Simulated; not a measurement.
# SnPtS4Cu2, r2SCAN with spin-orbit coupling: a self-consistent calculation at fixed positions

Program: an electronic-structure code (development build), plane waves with its own PAW datasets. The cell is a known structure type with other elements put in, then strained and with its atoms displaced. It was generated, and needn't be a real material.

## Input

Lengths are in Å, energies in eV and positions fractional. Keys for the starting density, mixing and convergence are left out.

```yaml
crystal:
  lattice:
    - [-0.003956, 5.39645, 0.002257]
    - [5.357444, -0.003956, 0.025884]
    - [2.650866, 2.69399, -5.395944]
  atoms:
    - { symbol: Sn, position: [0.513828, 0.510713, 0.98227] }
    - { symbol: Pt, position: [0.963408, 0.003162, 0.017206] }
    - { symbol: S, position: [0.36283, 0.392708, 0.732587] }
    - { symbol: S, position: [0.623937, 0.097577, 0.28665] }
    - { symbol: S, position: [0.903979, 0.870301, 0.73401] }
    - { symbol: S, position: [0.117284, 0.632168, 0.295274] }
    - { symbol: Cu, position: [0.78406, 0.233693, 0.498849], spin: 1, spin_axis: [-0.33684, -0.94156, -0.00271] }
    - { symbol: Cu, position: [0.246112, 0.744955, 0.515986], spin: 1, spin_axis: [-0.33684, -0.94156, -0.00271] }
kpoints:
  mp_grid: { grid: [4, 4, 4], shift: [0.5, 0.0, 0.0] }
magnetization:
  noncollinear: true
  spin_orbit: true
scf:
  occupations: { method: methfessel_paxton, width: 0.011 }
hamiltonian:
  pseudopotentials: { kind: paw_fr }
  xc: r2scan
basis:
  ecutwfc: 500
```

## Result

- Free energy: -35422.9759 eV per cell, -4427.8720 eV per atom (its zero depends on the PAW datasets)
- Energy extrapolated to zero smearing: -35422.9759 eV per cell
- Valence electrons: 94
- k-points at the start of the run: 64
- Spin: spinor wavefunctions
- Total spin moment of the cell: about (-0.1, -0.2, 0.0) μB

Electrons near each atom are the smooth valence density's integral over a sphere (radii in Å: Sn 1.40, Pt 1.40, S 1.32, Cu 1.40). The spheres may overlap, only waves up to 11 Å⁻¹ are summed, and the values aren't ionic charges. The spin moments are the program's own, under a smooth weight round each atom that overlaps its neighbours', so an atom can show some of a neighbour's spin and they needn't add up to the total.

| Atom | Electrons | Spin moment (x, y, z), μB |
|---|---|---|
| Sn 1 | 12.33 | 0.00, 0.00, 0.00 |
| Pt 2 | 17.12 | -0.03, -0.08, 0.00 |
| S 3 | 5.52 | 0.00, -0.01, 0.00 |
| S 4 | 5.61 | -0.01, -0.02, 0.00 |
| S 5 | 5.67 | 0.00, -0.01, 0.00 |
| S 6 | 5.47 | -0.01, -0.02, 0.00 |
| Cu 7 | 18.72 | 0.00, -0.01, 0.00 |
| Cu 8 | 19.29 | -0.01, -0.01, 0.00 |

Long-wave Fourier components of the smooth valence density, as its integral over the cell times exp(-iG·r), in electrons:

| h k l | d, Å | Re | Im |
|---|---|---|---|
| 0 0 1 | 5.410 | -11.4 | 1.44 |
| 1 0 0 | 4.831 | 8.31 | 3.20 |
| 1 0 1 | 4.827 | 2.22 | 2.71 |
| 0 1 0 | 4.819 | 5.15 | 1.66 |
| 0 1 1 | 4.783 | 0.95 | -3.79 |
| 1 -1 0 | 3.805 | -8.98 | 8.30 |
| 1 1 1 | 3.799 | -9.48 | 2.02 |
| 1 -1 1 | 3.121 | 49.3 | 6.95 |
| 1 1 0 | 3.120 | 48.7 | 11.3 |
| 1 -1 -1 | 3.103 | 48.0 | -11.1 |
| 1 1 2 | 3.098 | 47.1 | -13.5 |
| 0 1 -1 | 3.005 | 3.35 | 2.90 |
| 1 0 -1 | 3.000 | -3.38 | 5.18 |
| 1 0 2 | 2.997 | 2.81 | -0.51 |

This state isn't known to be the ground state.
